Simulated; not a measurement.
# Sr3As3Na3, PBEsol with spin-orbit coupling: a self-consistent calculation at fixed positions

Program: an electronic-structure code (development build), plane waves with its own PAW datasets. The cell is a crystal's, with a point defect. It was generated, and needn't be a real material.

## Input

Lengths are in Å, energies in eV and positions fractional. Keys for the starting density, mixing and convergence are left out.

```yaml
crystal:
  lattice:
    - [3.960208, 6.735661, 0.023709]
    - [-3.965905, 6.738951, 0.023074]
    - [0.000372, 0.015818, 4.577644]
  atoms:
    - { symbol: Sr, position: [0.569916, 0.45484, 0.472791] }
    - { symbol: Sr, position: [0.437115, 0.978316, 0.495632] }
    - { symbol: Sr, position: [0.041417, 0.608163, 0.520489] }
    - { symbol: As, position: [0.011721, 0.010088, 0.482401] }
    - { symbol: Na, position: [0.345802, 0.346125, 0.074635] }
    - { symbol: As, position: [0.672987, 0.651416, 0.050044] }
    - { symbol: As, position: [0.219478, 0.795706, 0.001661] }
    - { symbol: Na, position: [0.773589, 0.977288, 0.953762] }
    - { symbol: Na, position: [0.009011, 0.207942, 0.017378] }
kpoints:
  mp_grid: { grid: [3, 3, 4], shift: [0.0, 0.0, 0.5] }
magnetization:
  noncollinear: true
  spin_orbit: true
scf:
  occupations: { method: gaussian, width: 0.0209 }
hamiltonian:
  pseudopotentials: { kind: paw_fr }
  xc: pbesol
basis:
  ecutwfc: 420
```

## Result

- Free energy: -29348.3229 eV per cell, -3260.9248 eV per atom (its zero depends on the PAW datasets)
- Energy extrapolated to zero smearing: -29348.3224 eV per cell
- Valence electrons: 102
- k-points at the start of the run: 18
- Spin: spinor wavefunctions, with every site's spin moment under 0.01 μB

Electrons near each atom are the smooth valence density's integral over a sphere (radii in Å: Sr 1.40, As 1.40, Na 1.40). The spheres may overlap, only waves up to 11 Å⁻¹ are summed, and the values aren't ionic charges.

| Atom | Electrons |
|---|---|
| Sr 1 | 8.08 |
| Sr 2 | 8.04 |
| Sr 3 | 8.05 |
| As 4 | 13.99 |
| Na 5 | 8.46 |
| As 6 | 14.01 |
| As 7 | 13.89 |
| Na 8 | 8.37 |
| Na 9 | 8.43 |

Long-wave Fourier components of the smooth valence density, as the integral over the cell of the density times exp(-iG·r), in electrons:

| h k l | d, Å | Re | Im |
|---|---|---|---|
| 0 1 0 | 6.834 | 9.10 | 14.0 |
| 1 0 0 | 6.829 | 7.65 | -3.16 |
| 1 1 0 | 6.737 | 16.1 | -6.42 |
| 0 0 1 | 4.578 | 13.7 | -7.99 |
| 1 -1 0 | 3.963 | 18.1 | -1.25 |
| 1 2 0 | 3.909 | 16.2 | 1.99 |
| 2 1 0 | 3.906 | 21.9 | -7.95 |
| 0 1 1 | 3.809 | -6.77 | 11.5 |
| 1 0 1 | 3.809 | -6.03 | 5.25 |
| 1 1 1 | 3.799 | -7.03 | -4.35 |
| 0 1 -1 | 3.797 | -3.78 | 2.02 |
| 1 0 -1 | 3.796 | -3.59 | -1.75 |
| 1 1 -1 | 3.774 | 1.13 | -4.23 |
| 0 2 0 | 3.417 | 6.93 | -1.82 |

This state isn't known to be the ground state.
